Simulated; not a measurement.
# Gd2In4P4, r2SCAN: a self-consistent calculation at fixed positions

Program: an electronic-structure code (development build), plane waves with its own PAW datasets. The cell is a known structure type with other elements put in, at an estimated volume. It was generated, and needn't be a real material.

## Input

Lengths are in Å, energies in eV and positions fractional. Keys for the starting density, mixing and convergence are left out.

```yaml
crystal:
  lattice:
    - [2.005028, 3.472806, 0.0]
    - [-2.005028, 3.472806, 0.0]
    - [0.0, 0.0, 17.356305]
  atoms:
    - { symbol: Gd, position: [0.0, 0.0, 0.5] }
    - { symbol: Gd, position: [0.0, 0.0, 0.0] }
    - { symbol: In, position: [0.6667, 0.6666, 0.32934] }
    - { symbol: In, position: [0.3334, 0.3333, 0.82934] }
    - { symbol: In, position: [0.6667, 0.6666, 0.17066] }
    - { symbol: In, position: [0.3333, 0.3333, 0.67066] }
    - { symbol: P, position: [0.3333, 0.3334, 0.39679] }
    - { symbol: P, position: [0.6666, 0.6667, 0.89679] }
    - { symbol: P, position: [0.3333, 0.3334, 0.10321] }
    - { symbol: P, position: [0.6667, 0.6667, 0.60321] }
kpoints:
  mp_grid: { grid: [5, 5, 1], shift: [0.0, 0.0, 0.0] }
magnetization:
  spin_polarized: false
scf:
  occupations: { method: fermi_dirac, width: 0.0409 }
  lower_state_search: standard
hamiltonian:
  pseudopotentials: { kind: paw }
  xc: r2scan
basis:
  ecutwfc: 500
```

## Result

- Free energy: -44168.5007 eV per cell, -4416.8501 eV per atom (its zero depends on the PAW datasets)
- Energy extrapolated to zero smearing: -44168.4922 eV per cell
- Valence electrons: 108
- k-points at the start of the run: 9
- Spin: not polarised

Electrons near each atom are the smooth valence density's integral over a sphere (radii in Å: Gd 1.40, In 1.40, P 1.39). The spheres may overlap, only waves up to 11 Å⁻¹ are summed, and the values aren't ionic charges.

| Atom | Electrons |
|---|---|
| Gd 1 | 15.91 |
| Gd 2 | 15.91 |
| In 3 | 11.53 |
| In 4 | 11.53 |
| In 5 | 11.53 |
| In 6 | 11.53 |
| P 7 | 4.66 |
| P 8 | 4.66 |
| P 9 | 4.66 |
| P 10 | 4.66 |

Long-wave Fourier components of the smooth valence density, as its integral over the cell times exp(-iG·r), in electrons:

| h k l | d, Å | Re | Im |
|---|---|---|---|
| 0 0 2 | 8.678 | 12.0 | 0.00 |
| 0 0 4 | 4.339 | 0.47 | 0.00 |
| 0 1 0 | 3.473 | 1.70 | 0.00 |
| 1 0 0 | 3.473 | 1.70 | 0.00 |
| 1 1 0 | 3.473 | 1.70 | 0.00 |
| 0 1 1 | 3.405 | 20.5 | 0.01 |
| 0 1 -1 | 3.405 | -20.5 | -0.01 |
| 1 0 1 | 3.405 | 20.5 | 0.00 |
| 1 0 -1 | 3.405 | -20.5 | 0.01 |
| 1 1 1 | 3.405 | -20.5 | 0.00 |
| 1 1 -1 | 3.405 | 20.5 | 0.01 |
| 0 1 2 | 3.224 | 30.0 | 0.00 |
| 0 1 -2 | 3.224 | 30.0 | 0.00 |
| 1 0 2 | 3.224 | 30.0 | -0.01 |

This state isn't known to be the ground state.
